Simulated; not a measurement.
# AlTa, PBE: a self-consistent calculation at fixed positions

Program: an electronic-structure code (development build), plane waves with its own PAW datasets. The cell is a known structure type with other elements put in, at an estimated volume. It was generated, and needn't be a real material.

## Input

Lengths are in Å, energies in eV and positions fractional. Keys for the starting density, mixing and convergence are left out.

```yaml
crystal:
  lattice:
    - [0.0, 2.333103, 2.333103]
    - [2.333103, 0.0, 2.333103]
    - [2.333103, 2.333103, 0.0]
  atoms:
    - { symbol: Al, position: [0.0, 0.0, 0.0] }
    - { symbol: Ta, position: [0.5, 0.5, 0.5] }
kpoints:
  mp_grid: { grid: [7, 7, 7], shift: [0.0, 0.0, 0.0] }
magnetization:
  spin_polarized: false
scf:
  occupations: { method: fermi_dirac }
  lower_state_search: "off"
hamiltonian:
  pseudopotentials: { kind: paw }
  xc: pbe
basis:
  ecutwfc: 420
```

## Result

- Free energy: -10466.2953 eV per cell, -5233.1476 eV per atom (its zero depends on the PAW datasets)
- Energy extrapolated to zero smearing: -10466.2838 eV per cell
- Valence electrons: 16
- k-points at the start of the run: 20
- Spin: not polarised

Electrons near each atom are the smooth valence density's integral over a sphere (radii in Å: Al 1.40, Ta 1.40). The spheres may overlap, only waves up to 11 Å⁻¹ are summed, and the values aren't ionic charges.

| Atom | Electrons |
|---|---|
| Al 1 | 3.82 |
| Ta 2 | 12.06 |

Long-wave Fourier components of the smooth valence density, as its integral over the cell times exp(-iG·r), in electrons:

| h k l | d, Å | Re | Im |
|---|---|---|---|
| 0 0 1 | 2.694 | -5.44 | 0.00 |
| 0 1 0 | 2.694 | -5.44 | 0.00 |
| 1 0 0 | 2.694 | -5.44 | 0.00 |
| 1 1 1 | 2.694 | -5.44 | 0.00 |
| 0 1 1 | 2.333 | 4.69 | 0.00 |
| 1 0 1 | 2.333 | 4.69 | 0.00 |
| 1 1 0 | 2.333 | 4.69 | 0.00 |
| 0 1 -1 | 1.650 | 1.95 | 0.00 |
| 1 0 -1 | 1.650 | 1.95 | 0.00 |
| 1 1 2 | 1.650 | 1.95 | 0.00 |
| 1 2 1 | 1.650 | 1.95 | 0.00 |
| 1 -1 0 | 1.650 | 1.95 | 0.00 |
| 2 1 1 | 1.650 | 1.95 | 0.00 |
| 0 1 2 | 1.407 | -1.36 | 0.00 |

This state isn't known to be the ground state.
